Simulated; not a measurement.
# Tl2Na2, r2SCAN: a self-consistent calculation at fixed positions

Program: an electronic-structure code (development build), plane waves with its own PAW datasets. The cell is strained, with displaced atoms. It was generated, and needn't be a real material.

## Input

Lengths are in Å, energies in eV and positions fractional. Keys for the starting density, mixing and convergence are left out.

```yaml
crystal:
  lattice:
    - [0.059761, 3.724907, 3.759275]
    - [3.880398, -0.146694, 3.96573]
    - [3.609909, 3.660874, 0.123795]
  atoms:
    - { symbol: Tl, position: [0.522686, 0.501434, 0.444161] }
    - { symbol: Tl, position: [0.739051, 0.724436, 0.706809] }
    - { symbol: Na, position: [0.013517, 0.994632, 0.002044] }
    - { symbol: Na, position: [0.240137, 0.260821, 0.251765] }
kpoints:
  mp_grid: { grid: [4, 4, 4], shift: [0.0, 0.0, 0.5] }
magnetization:
  spin_polarized: false
scf:
  occupations: { method: fermi_dirac }
  lower_state_search: "off"
hamiltonian:
  pseudopotentials: { kind: paw }
  xc: r2scan
basis:
  ecutwfc: 500
```

## Result

- Free energy: -25894.9415 eV per cell, -6473.7354 eV per atom (its zero depends on the PAW datasets)
- Energy extrapolated to zero smearing: -25894.9211 eV per cell
- Valence electrons: 44
- k-points at the start of the run: 32
- Spin: not polarised

Electrons near each atom are the smooth valence density's integral over a sphere (radii in Å: Tl 1.40, Na 1.40). The spheres may overlap, only waves up to 11 Å⁻¹ are summed, and the values aren't ionic charges.

| Atom | Electrons |
|---|---|
| Tl 1 | 11.32 |
| Tl 2 | 11.32 |
| Na 3 | 8.27 |
| Na 4 | 8.27 |

Long-wave Fourier components of the smooth valence density, as its integral over the cell times exp(-iG·r), in electrons:

| h k l | d, Å | Re | Im |
|---|---|---|---|
| 0 1 0 | 4.582 | -4.21 | 2.36 |
| 1 1 1 | 4.350 | 2.90 | -3.17 |
| 1 0 0 | 4.260 | -1.98 | 2.56 |
| 0 0 1 | 4.160 | -3.78 | -1.82 |
| 1 1 0 | 3.789 | 0.11 | -3.52 |
| 1 0 1 | 3.761 | 0.28 | -2.19 |
| 0 1 1 | 3.700 | 0.31 | 0.02 |
| 1 2 1 | 2.770 | 23.9 | 4.30 |
| 1 -1 0 | 2.713 | 24.7 | -1.30 |
| 0 1 -1 | 2.694 | 24.3 | -2.88 |
| 2 1 1 | 2.646 | 23.3 | 2.85 |
| 1 1 2 | 2.568 | 21.3 | 6.26 |
| 1 0 -1 | 2.539 | 22.7 | -3.77 |
| 1 2 0 | 2.361 | 3.32 | 1.98 |

This state isn't known to be the ground state.
